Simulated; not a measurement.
# Hg2Er2Pd2Se6, a composed functional: a self-consistent calculation at fixed positions

Program: an electronic-structure code (development build), plane waves with its own PAW datasets. The cell is a known structure type with other elements put in, at an estimated volume. It was generated, and needn't be a real material.

## Input

Lengths are in Å, energies in eV and positions fractional. Keys for the starting density, mixing and convergence are left out.

```yaml
crystal:
  lattice:
    - [3.971003, 0.0, 0.0]
    - [1.985501, -7.33654, 0.0]
    - [0.0, 0.0, -10.299356]
  atoms:
    - { symbol: Hg, position: [0.45454, 0.09092, 0.75] }
    - { symbol: Hg, position: [0.54546, 0.90908, 0.25] }
    - { symbol: Er, position: [0.0, 0.0, 0.0] }
    - { symbol: Er, position: [0.0, 0.0, 0.5] }
    - { symbol: Pd, position: [0.74311, 0.51378, 0.75] }
    - { symbol: Pd, position: [0.25689, 0.48622, 0.25] }
    - { symbol: Se, position: [0.37732, 0.24536, 0.95434] }
    - { symbol: Se, position: [0.62268, 0.75464, 0.45434] }
    - { symbol: Se, position: [0.62268, 0.75464, 0.04566] }
    - { symbol: Se, position: [0.37732, 0.24536, 0.54566] }
    - { symbol: Se, position: [0.06084, 0.87832, 0.75] }
    - { symbol: Se, position: [0.93916, 0.12168, 0.25] }
kpoints:
  mp_grid: { grid: [5, 3, 2], shift: [0.5, 0.5, 0.0] }
magnetization:
  spin_polarized: false
scf:
  occupations: { method: fermi_dirac, width: 0.1448 }
  lower_state_search: standard
hamiltonian:
  pseudopotentials: { kind: paw }
  xc: { exchange: r2scan, correlation: pbesol }
basis:
  ecutwfc: 500
```

## Result

- Free energy: -98796.5281 eV per cell, -8233.0440 eV per atom (its zero depends on the PAW datasets)
- Energy extrapolated to zero smearing: -98795.7638 eV per cell
- Valence electrons: 216
- k-points at the start of the run: 16
- Spin: not polarised

Electrons near each atom are the smooth valence density's integral over a sphere (radii in Å: Hg 1.40, Er 1.40, Pd 1.40, Se 1.40). The spheres may overlap, only waves up to 11 Å⁻¹ are summed, and the values aren't ionic charges.

| Atom | Electrons |
|---|---|
| Hg 1 | 18.96 |
| Hg 2 | 18.96 |
| Er 3 | 20.13 |
| Er 4 | 20.13 |
| Pd 5 | 16.82 |
| Pd 6 | 16.82 |
| Se 7 | 15.24 |
| Se 8 | 15.24 |
| Se 9 | 15.24 |
| Se 10 | 15.24 |
| Se 11 | 15.30 |
| Se 12 | 15.30 |

Long-wave Fourier components of the smooth valence density, as its integral over the cell times exp(-iG·r), in electrons:

| h k l | d, Å | Re | Im |
|---|---|---|---|
| 0 1 0 | 7.337 | 60.9 | 0.00 |
| 0 1 1 | 5.976 | 12.5 | 0.00 |
| 0 1 -1 | 5.976 | -12.5 | 0.00 |
| 0 0 2 | 5.150 | -7.99 | 0.00 |
| 0 1 2 | 4.215 | 19.5 | 0.00 |
| 0 1 -2 | 4.215 | 19.5 | 0.00 |
| 1 0 0 | 3.833 | -8.94 | 0.00 |
| 1 1 0 | 3.833 | -8.94 | 0.00 |
| 0 2 0 | 3.668 | 22.9 | 0.00 |
| 1 0 1 | 3.592 | 0.28 | 0.00 |
| 1 0 -1 | 3.592 | -0.28 | 0.00 |
| 1 1 1 | 3.592 | -0.28 | 0.00 |
| 1 1 -1 | 3.592 | 0.28 | 0.00 |
| 0 2 1 | 3.456 | 6.66 | 0.00 |

This state isn't known to be the ground state.
